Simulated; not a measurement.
# V6Ge4N4, PBE +U: a self-consistent calculation at fixed positions

Program: an electronic-structure code (development build), plane waves with its own PAW datasets. The cell is a known structure type with other elements put in, at an estimated volume. It was generated, and needn't be a real material.

## Input

Lengths are in Å, energies in eV and positions fractional. Keys for the starting density, mixing and convergence are left out.

```yaml
crystal:
  lattice:
    - [7.622181, 0.0, 0.0]
    - [0.0, 3.276896, 0.0]
    - [-3.105313, 0.0, 7.5266]
  atoms:
    - { symbol: V, position: [0.3165, 0.25, 0.9442], spin: 2.0 }
    - { symbol: V, position: [0.6835, 0.75, 0.0558], spin: -2.0 }
    - { symbol: V, position: [0.5202, 0.25, 0.6701], spin: 2.0 }
    - { symbol: V, position: [0.4798, 0.75, 0.3299], spin: -2.0 }
    - { symbol: V, position: [0.1175, 0.25, 0.3522], spin: 2.0 }
    - { symbol: V, position: [0.8825, 0.75, 0.6478], spin: -2.0 }
    - { symbol: Ge, position: [0.758, 0.25, 0.3485] }
    - { symbol: Ge, position: [0.242, 0.75, 0.6515] }
    - { symbol: Ge, position: [0.9155, 0.25, 0.9441] }
    - { symbol: Ge, position: [0.0845, 0.75, 0.0559] }
    - { symbol: "N", position: [0.6804, 0.25, 0.5108] }
    - { symbol: "N", position: [0.3196, 0.75, 0.4892] }
    - { symbol: "N", position: [0.5733, 0.25, 0.1784] }
    - { symbol: "N", position: [0.4267, 0.75, 0.8216] }
kpoints:
  mp_grid: { grid: [3, 6, 3], shift: [0.0, 0.0, 0.5] }
magnetization:
  spin_polarized: true
scf:
  occupations: { method: fermi_dirac }
hamiltonian:
  pseudopotentials: { kind: paw }
  xc: pbe
  hubbard:
    sites: [{ species: V, l: d, u_eff: 4.92 }]
    projectors: all-electron-ortho-atomic
basis:
  ecutwfc: 420
```

## Result

- Free energy: -36164.0191 eV per cell, -2583.1442 eV per atom (its zero depends on the PAW datasets)
- Energy extrapolated to zero smearing: -36163.9673 eV per cell
- Valence electrons: 154
- k-points at the start of the run: 28 (the crystal's symmetry wasn't imposed)
- Spin: collinear
- Total spin moment of the cell: about -0.1 μB

Electrons near each atom are the smooth valence density's integral over a sphere (radii in Å: V 1.40, Ge 1.40, N 1.02). The spheres may overlap, only waves up to 11 Å⁻¹ are summed, and the values aren't ionic charges. The spin moments are the program's own, from other spheres that don't overlap.

| Atom | Electrons | Spin moment, μB |
|---|---|---|
| V 1 | 12.08 | 2.21 |
| V 2 | 12.08 | -2.22 |
| V 3 | 12.14 | 2.13 |
| V 4 | 12.14 | -2.14 |
| V 5 | 11.95 | 2.27 |
| V 6 | 11.96 | -2.29 |
| Ge 7 | 15.29 | -0.01 |
| Ge 8 | 15.28 | 0.00 |
| Ge 9 | 13.88 | 0.01 |
| Ge 10 | 13.88 | -0.02 |
| N 11 | 5.24 | 0.03 |
| N 12 | 5.24 | -0.03 |
| N 13 | 5.36 | 0.01 |
| N 14 | 5.36 | -0.01 |

Long-wave Fourier components of the smooth valence density, as its integral over the cell times exp(-iG·r), in electrons:

| h k l | d, Å | Re | Im |
|---|---|---|---|
| 0 0 1 | 7.527 | 0.77 | 0.01 |
| 1 0 0 | 7.046 | -4.26 | 0.01 |
| 1 0 -1 | 6.536 | 0.56 | 0.00 |
| 1 0 1 | 4.378 | 21.6 | -0.01 |
| 1 0 -2 | 4.017 | 13.7 | 0.00 |
| 2 0 -1 | 3.794 | 33.5 | 0.02 |
| 0 0 2 | 3.763 | 11.5 | -0.01 |
| 2 0 0 | 3.523 | -3.50 | -0.01 |
| 0 1 0 | 3.277 | 0.02 | 0.01 |
| 2 0 -2 | 3.268 | 2.42 | -0.02 |
| 0 1 1 | 3.005 | -7.92 | 0.00 |
| 0 1 -1 | 3.005 | 7.86 | -0.01 |
| 1 1 0 | 2.971 | 14.3 | 0.01 |
| 1 -1 0 | 2.971 | -14.3 | 0.03 |

A later search on this cell and these settings reached a state 6.6 meV per atom lower, so the state above isn't the ground state.
